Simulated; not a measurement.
# Ca3Ge4, HSE06: a self-consistent calculation at fixed positions

Program: an electronic-structure code (development build), plane waves with its own PAW datasets. The cell is a crystal's, with a point defect. It was generated, and needn't be a real material.

## Input

Lengths are in Å, energies in eV and positions fractional. Keys for the starting density, mixing and convergence are left out.

```yaml
crystal:
  lattice:
    - [6.766772, 0.001117, -0.122126]
    - [0.001052, 6.480059, -0.031807]
    - [-0.074243, -0.020537, 4.161251]
  atoms:
    - { symbol: Ca, position: [0.202381, 0.009818, 0.251896] }
    - { symbol: Ca, position: [0.70645, 0.478984, 0.752803] }
    - { symbol: Ca, position: [0.302211, 0.510324, 0.247149] }
    - { symbol: Ge, position: [0.595579, 0.196433, 0.255501] }
    - { symbol: Ge, position: [0.408757, 0.807793, 0.747074] }
    - { symbol: Ge, position: [0.079635, 0.301738, 0.727747] }
    - { symbol: Ge, position: [0.913198, 0.701852, 0.244688] }
kpoints:
  mp_grid: { grid: [2, 2, 3], shift: [0, 0, 0] }
magnetization:
  spin_polarized: false
scf:
  occupations: { method: methfessel_paxton, width: 0.0257 }
hamiltonian:
  pseudopotentials: { kind: paw }
  xc: hse06
basis:
  ecutwfc: 420
```

## Result

The hybrid ran on the mesh above. Its free energy and density were then corrected to a 3×3×4 mesh, by adding the change that a PBE run showed between the two meshes.

- Free energy: -22632.6237 eV per cell, -3233.2320 eV per atom (its zero depends on the PAW datasets)
- Valence electrons: 86
- k-points at the start of the run: 8
- Spin: not polarised

Electrons near each atom are the smooth valence density's integral over a sphere (radii in Å: Ca 1.40, Ge 1.40). The spheres may overlap, only waves up to 11 Å⁻¹ are summed, and the values aren't ionic charges.

| Atom | Electrons |
|---|---|
| Ca 1 | 8.60 |
| Ca 2 | 8.56 |
| Ca 3 | 8.59 |
| Ge 4 | 12.62 |
| Ge 5 | 12.75 |
| Ge 6 | 12.75 |
| Ge 7 | 12.64 |

Long-wave Fourier components of the smooth valence density, as its integral over the cell times exp(-iG·r), in electrons:

| h k l | d, Å | Re | Im |
|---|---|---|---|
| 1 0 0 | 6.763 | -1.69 | -7.33 |
| 0 1 0 | 6.480 | -7.53 | -1.10 |
| 1 1 0 | 4.679 | -4.41 | -7.73 |
| 1 -1 0 | 4.679 | -8.53 | -6.95 |
| 0 0 1 | 4.159 | -1.65 | -7.10 |
| 1 0 -1 | 3.601 | -4.55 | 2.48 |
| 0 1 -1 | 3.516 | -1.15 | 8.00 |
| 1 0 1 | 3.487 | 3.42 | -0.64 |
| 0 1 1 | 3.485 | 0.90 | -4.17 |
| 2 0 0 | 3.382 | 3.04 | -2.64 |
| 0 2 0 | 3.240 | -14.1 | 0.89 |
| 1 1 -1 | 3.159 | -36.7 | 2.63 |
| 1 -1 -1 | 3.136 | 25.3 | 1.87 |
| 1 -1 1 | 3.082 | -24.5 | -4.85 |

This state isn't known to be the ground state.
